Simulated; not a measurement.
# I, r2SCAN: a self-consistent calculation at fixed positions

Program: an electronic-structure code (development build), plane waves with its own PAW datasets. The system is an isolated atom, molecule or cluster in a periodic box.

## Input

Lengths are in Å, energies in eV and positions fractional. Keys for the starting density, mixing and convergence are left out.

```yaml
crystal:
  lattice:
    - [11.116831, 0.0, 0.0]
    - [0.0, 9.46277, 0.0]
    - [0.0, 0.0, 8.857273]
  atoms:
    - { symbol: I, position: [0.418328, 0.876904, 0.015151] }
kpoints:
  mp_grid: { grid: [1, 1, 1], shift: [0.0, 0.0, 0.0] }
magnetization:
  spin_polarized: false
scf:
  occupations: { method: fermi_dirac, width: 0.0961 }
  lower_state_search: "off"
hamiltonian:
  pseudopotentials: { kind: paw }
  xc: r2scan
basis:
  ecutwfc: 500
```

## Result

- Free energy: -7526.5842 eV per cell, -7526.5842 eV per atom (its zero depends on the PAW datasets)
- Energy extrapolated to zero smearing: -7526.4543 eV per cell
- Valence electrons: 17
- k-points at the start of the run: 1
- Spin: not polarised

Electrons near each atom are the smooth valence density's integral over a sphere (radii in Å: I 1.40). The spheres may overlap, only waves up to 11 Å⁻¹ are summed, and the values aren't ionic charges.

| Atom | Electrons |
|---|---|
| I 1 | 14.88 |

Long-wave Fourier components of the smooth valence density, as its integral over the cell times exp(-iG·r), in electrons:

| h k l | d, Å | Re | Im |
|---|---|---|---|
| 1 0 0 | 11.117 | -14.1 | -7.97 |
| 0 1 0 | 9.463 | 11.4 | 11.1 |
| 0 0 1 | 8.857 | 15.7 | -1.50 |
| 1 1 0 | 7.206 | -4.28 | -14.6 |
| 1 -1 0 | 7.206 | -14.7 | 3.93 |
| 1 0 1 | 6.927 | -13.8 | -6.14 |
| 1 0 -1 | 6.927 | -12.4 | -8.65 |
| 0 1 1 | 6.466 | 11.6 | 9.34 |
| 0 1 -1 | 6.466 | 9.62 | 11.4 |
| 1 1 1 | 5.590 | -5.29 | -13.3 |
| 1 1 -1 | 5.590 | -2.68 | -14.0 |
| 1 -1 1 | 5.590 | -13.4 | 4.97 |
| 1 -1 -1 | 5.590 | -14.1 | 2.35 |
| 2 0 0 | 5.558 | 7.38 | 12.2 |

This state isn't known to be the ground state.
